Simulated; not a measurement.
# Se3, r2SCAN with spin-orbit coupling: a self-consistent calculation at fixed positions

Program: an electronic-structure code (development build), plane waves with its own PAW datasets. The cell is strained, with displaced atoms. It was generated, and needn't be a real material.

## Input

Lengths are in Å, energies in eV and positions fractional. Keys for the starting density, mixing and convergence are left out.

```yaml
crystal:
  lattice:
    - [2.155883, 3.725553, -0.011481]
    - [-2.150543, 3.72247, -0.001027]
    - [-0.012051, -0.008324, 5.023301]
  atoms:
    - { symbol: Se, position: [0.983017, 0.22041, 0.651823] }
    - { symbol: Se, position: [0.7898, 0.035274, 0.008005] }
    - { symbol: Se, position: [0.222561, 0.778986, 0.317145] }
kpoints:
  mp_grid: { grid: [5, 5, 4], shift: [0.5, 0.0, 0.5] }
magnetization:
  noncollinear: true
  spin_orbit: true
scf:
  occupations: { method: cold, width: 0.0247 }
hamiltonian:
  pseudopotentials: { kind: paw_fr }
  xc: r2scan
basis:
  ecutwfc: 500
```

## Result

- Free energy: -16424.2295 eV per cell, -5474.7432 eV per atom (its zero depends on the PAW datasets)
- Energy extrapolated to zero smearing: -16424.2295 eV per cell
- Valence electrons: 48
- k-points at the start of the run: 50
- Spin: spinor wavefunctions, with every site's spin moment under 0.01 μB

Electrons near each atom are the smooth valence density's integral over a sphere (radii in Å: Se 1.40). The spheres may overlap, only waves up to 11 Å⁻¹ are summed, and the values aren't ionic charges.

| Atom | Electrons |
|---|---|
| Se 1 | 15.08 |
| Se 2 | 15.17 |
| Se 3 | 15.10 |

Long-wave Fourier components of the smooth valence density, as its integral over the cell times exp(-iG·r), in electrons:

| h k l | d, Å | Re | Im |
|---|---|---|---|
| 0 0 1 | 5.023 | 0.14 | -1.99 |
| 1 0 0 | 3.730 | 17.2 | 1.11 |
| 0 1 0 | 3.726 | 16.3 | -2.67 |
| 1 1 0 | 3.724 | 21.1 | -0.94 |
| 1 0 -1 | 3.003 | 5.81 | 7.21 |
| 1 1 -1 | 2.996 | -10.2 | 23.2 |
| 0 1 1 | 2.996 | 26.9 | -1.22 |
| 0 1 -1 | 2.989 | -9.62 | 0.11 |
| 1 1 1 | 2.987 | 7.44 | 7.96 |
| 1 0 1 | 2.986 | -14.4 | 21.1 |
| 0 0 2 | 2.512 | -0.01 | -2.86 |
| 1 -1 0 | 2.153 | -6.98 | 13.6 |
| 2 1 0 | 2.152 | -1.72 | -10.2 |
| 1 2 0 | 2.150 | -0.59 | 10.6 |

This state isn't known to be the ground state.
